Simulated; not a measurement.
# Sr15O16, PBE +U: a self-consistent calculation at fixed positions

Program: an electronic-structure code (development build), plane waves with its own PAW datasets. The cell is a crystal's, with a point defect. It was generated, and needn't be a real material.

## Input

Lengths are in Å, energies in eV and positions fractional. Keys for the starting density, mixing and convergence are left out.

```yaml
crystal:
  lattice:
    - [-5.14896605, 5.14896605, 5.14896605]
    - [5.14896605, -5.14896605, 5.14896605]
    - [5.14896605, 5.14896605, -5.14896605]
  atoms:
    - { symbol: Sr, position: [0.0, 0.25, 0.75] }
    - { symbol: Sr, position: [0.0, 0.5, 0.5] }
    - { symbol: Sr, position: [0.0, 0.75, 0.25] }
    - { symbol: Sr, position: [0.25917724, 0.009165661, 0.749988421] }
    - { symbol: Sr, position: [0.25917724, 0.250011579, 0.509188818] }
    - { symbol: Sr, position: [0.25917724, 0.509188818, 0.250011579] }
    - { symbol: Sr, position: [0.25917724, 0.749988421, 0.009165661] }
    - { symbol: Sr, position: [0.5, 0.0, 0.5] }
    - { symbol: Sr, position: [0.5, 0.25, 0.25] }
    - { symbol: Sr, position: [0.5, 0.5, 0.0] }
    - { symbol: Sr, position: [0.5, 0.75, 0.75] }
    - { symbol: Sr, position: [0.74082276, 0.990834339, 0.250011579] }
    - { symbol: Sr, position: [0.74082276, 0.250011579, 0.990834339] }
    - { symbol: Sr, position: [0.74082276, 0.490811182, 0.749988421] }
    - { symbol: Sr, position: [0.74082276, 0.749988421, 0.490811182] }
    - { symbol: O, position: [0.5, 0.5, 0.5] }
    - { symbol: O, position: [0.5, 0.75, 0.25] }
    - { symbol: O, position: [0.5, 0.0, 0.0] }
    - { symbol: O, position: [0.5, 0.25, 0.75] }
    - { symbol: O, position: [0.75, 0.5, 0.25] }
    - { symbol: O, position: [0.750315421, 0.750315421, 0.0] }
    - { symbol: O, position: [0.750315421, 0.0, 0.750315421] }
    - { symbol: O, position: [0.75, 0.25, 0.5] }
    - { symbol: O, position: [0.0, 0.5, 0.0] }
    - { symbol: O, position: [0.0, 0.750315421, 0.750315421] }
    - { symbol: O, position: [0.0, 0.0, 0.5] }
    - { symbol: O, position: [0.0, 0.249684579, 0.249684579] }
    - { symbol: O, position: [0.25, 0.5, 0.75] }
    - { symbol: O, position: [0.25, 0.75, 0.5] }
    - { symbol: O, position: [0.249684579, 0.0, 0.249684579] }
    - { symbol: O, position: [0.249684579, 0.249684579, 0.0] }
kpoints:
  mp_grid: { grid: [3, 3, 3], shift: [0.0, 0.0, 0.0] }
magnetization:
  spin_polarized: true
  initial_magnetization: 2.0
scf:
  occupations: { method: fermi_dirac, width: 0.0249 }
hamiltonian:
  pseudopotentials: { kind: paw }
  xc: pbe
  hubbard:
    projectors: all-electron-ortho-atomic
    sites: [{ species: O, l: p, u_eff: 7.62 }]
basis:
  ecutwfc: 420
```

## Result

- Free energy: -62254.4254 eV per cell, -2008.2073 eV per atom (its zero depends on the PAW datasets)
- Energy extrapolated to zero smearing: -62254.4254 eV per cell
- Valence electrons: 246
- k-points at the start of the run: 14 (the crystal's symmetry wasn't imposed)
- Spin: collinear

Electrons near each atom are the smooth valence density's integral over a sphere (radii in Å: Sr 1.40, O 0.95). The spheres may overlap, only waves up to 11 Å⁻¹ are summed, and the values aren't ionic charges. The spin moments are the program's own, from other spheres that don't overlap.

| Atom | Electrons | Spin moment, μB |
|---|---|---|
| Sr 1 | 8.10 | 0.00 |
| Sr 2 | 8.07 | 0.00 |
| Sr 3 | 8.10 | 0.00 |
| Sr 4 | 8.10 | 0.00 |
| Sr 5 | 8.10 | 0.00 |
| Sr 6 | 8.10 | 0.00 |
| Sr 7 | 8.10 | 0.00 |
| Sr 8 | 8.12 | 0.00 |
| Sr 9 | 8.10 | 0.00 |
| Sr 10 | 8.12 | 0.00 |
| Sr 11 | 8.10 | 0.00 |
| Sr 12 | 8.10 | 0.00 |
| Sr 13 | 8.10 | 0.00 |
| Sr 14 | 8.10 | 0.00 |
| Sr 15 | 8.10 | 0.00 |
| O 16 | 5.74 | 0.00 |
| O 17 | 5.78 | 0.00 |
| O 18 | 5.74 | 0.00 |
| O 19 | 5.78 | 0.00 |
| O 20 | 5.74 | 0.00 |
| O 21 | 5.69 | 0.00 |
| O 22 | 5.69 | 0.00 |
| O 23 | 5.74 | 0.00 |
| O 24 | 5.74 | 0.00 |
| O 25 | 5.45 | -0.90 |
| O 26 | 5.74 | 0.00 |
| O 27 | 5.45 | 0.90 |
| O 28 | 5.74 | 0.00 |
| O 29 | 5.74 | 0.00 |
| O 30 | 5.69 | 0.00 |
| O 31 | 5.69 | 0.00 |

Long-wave Fourier components of the smooth valence density, as its integral over the cell times exp(-iG·r), in electrons:

| h k l | d, Å | Re | Im |
|---|---|---|---|
| 0 0 1 | 7.282 | -8.01 | 0.00 |
| 0 1 0 | 7.282 | -8.01 | 0.00 |
| 0 1 -1 | 7.282 | -12.6 | 0.00 |
| 1 0 0 | 7.282 | -12.6 | 0.00 |
| 1 0 -1 | 7.282 | -8.01 | 0.00 |
| 1 -1 0 | 7.282 | -8.01 | 0.00 |
| 1 1 -1 | 5.149 | -7.83 | 0.00 |
| 1 -1 1 | 5.149 | -7.83 | 0.00 |
| 1 -1 -1 | 5.149 | -6.19 | 0.00 |
| 0 1 1 | 4.204 | -2.81 | 0.00 |
| 0 1 -2 | 4.204 | -6.28 | 0.00 |
| 0 2 -1 | 4.204 | -6.28 | 0.00 |
| 1 0 1 | 4.204 | -6.28 | 0.00 |
| 1 0 -2 | 4.204 | -2.81 | 0.00 |

This state isn't known to be the ground state.
